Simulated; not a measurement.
# Sr2Te, PBE with spin-orbit coupling: a self-consistent calculation at fixed positions

Program: an electronic-structure code (development build), plane waves with its own PAW datasets. The cell is a known structure type with other elements put in, at an estimated volume. It was generated, and needn't be a real material.

## Input

Lengths are in Å, energies in eV and positions fractional. Keys for the starting density, mixing and convergence are left out.

```yaml
crystal:
  lattice:
    - [0.0, 3.92229, 3.92229]
    - [3.92229, 0.0, 3.92229]
    - [3.92229, 3.92229, 0.0]
  atoms:
    - { symbol: Sr, position: [0.25, 0.25, 0.25] }
    - { symbol: Sr, position: [0.75, 0.75, 0.75] }
    - { symbol: Te, position: [0.0, 0.0, 0.0] }
kpoints:
  mp_grid: { grid: [4, 4, 4], shift: [0.0, 0.0, 0.0] }
magnetization:
  noncollinear: true
  spin_orbit: true
scf:
  occupations: { method: gaussian, width: 0.026 }
hamiltonian:
  pseudopotentials: { kind: paw_fr }
  xc: pbe
basis:
  ecutwfc: 420
```

## Result

- Free energy: -14074.8048 eV per cell, -4691.6016 eV per atom (its zero depends on the PAW datasets)
- Energy extrapolated to zero smearing: -14074.8045 eV per cell
- Valence electrons: 36
- k-points at the start of the run: 8
- Spin: spinor wavefunctions, with every site's spin moment under 0.01 μB

Electrons near each atom are the smooth valence density's integral over a sphere (radii in Å: Sr 1.40, Te 1.40). The spheres may overlap, only waves up to 11 Å⁻¹ are summed, and the values aren't ionic charges.

| Atom | Electrons |
|---|---|
| Sr 1 | 8.02 |
| Sr 2 | 8.02 |
| Te 3 | 14.19 |

Long-wave Fourier components of the smooth valence density, as its integral over the cell times exp(-iG·r), in electrons:

| h k l | d, Å | Re | Im |
|---|---|---|---|
| 0 0 1 | 4.529 | 12.3 | 0.00 |
| 0 1 0 | 4.529 | 12.3 | 0.00 |
| 1 0 0 | 4.529 | 12.3 | 0.00 |
| 1 1 1 | 4.529 | 12.3 | 0.00 |
| 0 1 1 | 3.922 | -0.27 | 0.00 |
| 1 0 1 | 3.922 | -0.27 | 0.00 |
| 1 1 0 | 3.922 | -0.27 | 0.00 |
| 0 1 -1 | 2.773 | 17.2 | 0.00 |
| 1 0 -1 | 2.773 | 17.2 | 0.00 |
| 1 1 2 | 2.773 | 17.2 | 0.00 |
| 1 2 1 | 2.773 | 17.2 | 0.00 |
| 1 -1 0 | 2.773 | 17.2 | 0.00 |
| 2 1 1 | 2.773 | 17.2 | 0.00 |
| 0 1 2 | 2.365 | 7.28 | 0.00 |

This state isn't known to be the ground state.
